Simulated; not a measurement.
# Mo4B2, PBE0: a self-consistent calculation at fixed positions

Program: an electronic-structure code (development build), plane waves with its own PAW datasets. The cell is strained, with displaced atoms. It was generated, and needn't be a real material.

## Input

Lengths are in Å, energies in eV and positions fractional. Keys for the starting density, mixing and convergence are left out.

```yaml
crystal:
  lattice:
    - [-2.75865, 2.907893, 2.420932]
    - [2.815053, -2.799406, 2.359969]
    - [2.752467, 2.793224, -2.293948]
  atoms:
    - { symbol: Mo, position: [0.649683, 0.136391, 0.825071] }
    - { symbol: Mo, position: [0.219868, 0.389675, 0.539936] }
    - { symbol: Mo, position: [0.253356, 0.776492, 0.11774] }
    - { symbol: Mo, position: [0.920013, 0.713055, 0.552148] }
    - { symbol: B, position: [0.250105, 0.246854, 0.020932] }
    - { symbol: B, position: [0.719648, 0.745805, 0.970725] }
kpoints:
  mp_grid: { grid: [3, 3, 3], shift: [0, 0, 0] }
magnetization:
  spin_polarized: false
scf:
  occupations: { method: fermi_dirac }
hamiltonian:
  pseudopotentials: { kind: paw }
  xc: pbe0
basis:
  ecutwfc: 420
```

## Result

The hybrid ran on the mesh above. Its free energy and density were then corrected to a 5×5×5 mesh, by adding the change that a PBE run showed between the two meshes.

- Free energy: -20141.7710 eV per cell, -3356.9618 eV per atom (its zero depends on the PAW datasets)
- Valence electrons: 62
- k-points at the start of the run: 14
- Spin: not polarised

Electrons near each atom are the smooth valence density's integral over a sphere (radii in Å: Mo 1.40, B 1.15). The spheres may overlap, only waves up to 11 Å⁻¹ are summed, and the values aren't ionic charges.

| Atom | Electrons |
|---|---|
| Mo 1 | 12.90 |
| Mo 2 | 13.04 |
| Mo 3 | 13.05 |
| Mo 4 | 13.03 |
| B 5 | 2.96 |
| B 6 | 3.05 |

Long-wave Fourier components of the smooth valence density, as the integral over the cell of the density times exp(-iG·r), in electrons:

| h k l | d, Å | Re | Im |
|---|---|---|---|
| 1 -1 0 | 3.987 | -8.36 | -1.20 |
| 0 0 1 | 3.975 | -3.29 | 7.89 |
| 1 0 0 | 3.744 | 3.95 | -6.61 |
| 0 1 0 | 3.668 | -1.69 | 5.28 |
| 1 0 -1 | 3.583 | 0.30 | 2.81 |
| 0 1 -1 | 3.582 | 2.41 | -1.10 |
| 1 -1 1 | 2.848 | -12.0 | 0.12 |
| 1 -1 -1 | 2.783 | -10.5 | 0.13 |
| 1 1 -1 | 2.388 | 18.9 | -1.02 |
| 1 0 1 | 2.286 | -14.3 | -0.32 |
| 2 -1 0 | 2.269 | 10.5 | -4.81 |
| 0 1 1 | 2.252 | 13.1 | 1.48 |
| 1 -2 0 | 2.219 | -15.0 | -0.80 |
| 2 -1 -1 | 2.216 | -16.3 | 1.59 |

This state isn't known to be the ground state.
